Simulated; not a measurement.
# Br2, r2SCAN: a self-consistent calculation at fixed positions

Program: an electronic-structure code (development build), plane waves with its own PAW datasets. The system is an isolated atom, molecule or cluster in a periodic box.

## Input

Lengths are in Å, energies in eV and positions fractional. Keys for the starting density, mixing and convergence are left out.

```yaml
crystal:
  lattice:
    - [9.811957, 0.0, 0.0]
    - [0.0, 9.811957, 0.0]
    - [0.0, 0.0, 9.811957]
  atoms:
    - { symbol: Br, position: [0.5, 0.5, 0.368160332], spin: 1.0 }
    - { symbol: Br, position: [0.5, 0.5, 0.631839668], spin: 1.0 }
kpoints:
  mp_grid: { grid: [1, 1, 1], shift: [0.0, 0.0, 0.0] }
magnetization:
  spin_polarized: true
scf:
  occupations: { method: fermi_dirac }
hamiltonian:
  pseudopotentials: { kind: paw }
  xc: r2scan
basis:
  ecutwfc: 500
```

## Result

- Free energy: -5584.8988 eV per cell, -2792.4494 eV per atom (its zero depends on the PAW datasets)
- Energy extrapolated to zero smearing: -5584.8974 eV per cell
- Valence electrons: 14
- k-points at the start of the run: 1
- Spin: collinear, with every site's spin moment under 0.01 μB

Electrons near each atom are the smooth valence density's integral over a sphere (radii in Å: Br 1.40). The spheres may overlap, only waves up to 11 Å⁻¹ are summed, and the values aren't ionic charges.

| Atom | Electrons |
|---|---|
| Br 1 | 5.82 |
| Br 2 | 5.82 |

Long-wave Fourier components of the smooth valence density, as its integral over the cell times exp(-iG·r), in electrons:

| h k l | d, Å | Re | Im |
|---|---|---|---|
| 0 0 1 | 9.812 | -8.80 | 0.00 |
| 0 1 0 | 9.812 | -12.8 | 0.00 |
| 1 0 0 | 9.812 | -12.8 | 0.00 |
| 0 1 1 | 6.938 | 8.04 | 0.00 |
| 0 1 -1 | 6.938 | 8.04 | 0.00 |
| 1 0 1 | 6.938 | 8.04 | 0.00 |
| 1 0 -1 | 6.938 | 8.04 | 0.00 |
| 1 1 0 | 6.938 | 11.7 | 0.00 |
| 1 -1 0 | 6.938 | 11.7 | 0.00 |
| 1 1 1 | 5.665 | -7.35 | 0.00 |
| 1 1 -1 | 5.665 | -7.35 | 0.00 |
| 1 -1 1 | 5.665 | -7.35 | 0.00 |
| 1 -1 -1 | 5.665 | -7.35 | 0.00 |
| 0 0 2 | 4.906 | -0.82 | 0.00 |

This state isn't known to be the ground state.
